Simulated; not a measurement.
# Ir3Hf, r2SCAN: a self-consistent calculation at fixed positions

Program: an electronic-structure code (development build), plane waves with its own PAW datasets. The cell is strained, with displaced atoms. It was generated, and needn't be a real material.

## Input

Lengths are in Å, energies in eV and positions fractional. Keys for the starting density, mixing and convergence are left out.

```yaml
crystal:
  lattice:
    - [4.043795, 0.023373, -0.029769]
    - [0.023373, 3.943615, 0.112838]
    - [-0.029769, 0.112838, 3.859104]
  atoms:
    - { symbol: Ir, position: [0.001587, 0.488883, 0.447426] }
    - { symbol: Ir, position: [0.489641, 0.984985, 0.456196] }
    - { symbol: Ir, position: [0.512784, 0.4245, 0.993246] }
    - { symbol: Hf, position: [0.996091, 0.980154, 0.969053] }
kpoints:
  mp_grid: { grid: [5, 5, 5], shift: [0.5, 0.5, 0.0] }
magnetization:
  spin_polarized: false
scf:
  occupations: { method: gaussian, width: 0.2668 }
  lower_state_search: "off"
hamiltonian:
  pseudopotentials: { kind: paw }
  xc: r2scan
basis:
  ecutwfc: 500
```

## Result

- Free energy: -51581.7464 eV per cell, -12895.4366 eV per atom (its zero depends on the PAW datasets)
- Energy extrapolated to zero smearing: -51581.7036 eV per cell
- Valence electrons: 77
- k-points at the start of the run: 63
- Spin: not polarised

Electrons near each atom are the smooth valence density's integral over a sphere (radii in Å: Ir 1.40, Hf 1.40). The spheres may overlap, only waves up to 11 Å⁻¹ are summed, and the values aren't ionic charges.

| Atom | Electrons |
|---|---|
| Ir 1 | 16.22 |
| Ir 2 | 16.26 |
| Ir 3 | 16.29 |
| Hf 4 | 24.35 |

Long-wave Fourier components of the smooth valence density, as its integral over the cell times exp(-iG·r), in electrons:

| h k l | d, Å | Re | Im |
|---|---|---|---|
| 1 0 0 | 4.043 | 8.01 | 0.57 |
| 0 1 0 | 3.938 | 9.06 | -2.83 |
| 0 0 1 | 3.854 | 8.59 | -2.88 |
| 1 1 0 | 2.839 | 6.55 | 4.06 |
| 0 1 1 | 2.838 | 7.63 | 0.83 |
| 1 0 -1 | 2.812 | 7.47 | -0.47 |
| 1 -1 0 | 2.804 | 5.84 | -5.57 |
| 1 0 1 | 2.768 | 6.84 | 4.09 |
| 0 1 -1 | 2.678 | 7.83 | -5.53 |
| 1 -1 -1 | 2.326 | 33.2 | -13.3 |
| 1 1 1 | 2.320 | 33.2 | 13.7 |
| 1 1 -1 | 2.253 | 33.8 | -0.89 |
| 1 -1 1 | 2.213 | 32.3 | 1.28 |
| 2 0 0 | 2.022 | 29.5 | 0.31 |

This state isn't known to be the ground state.
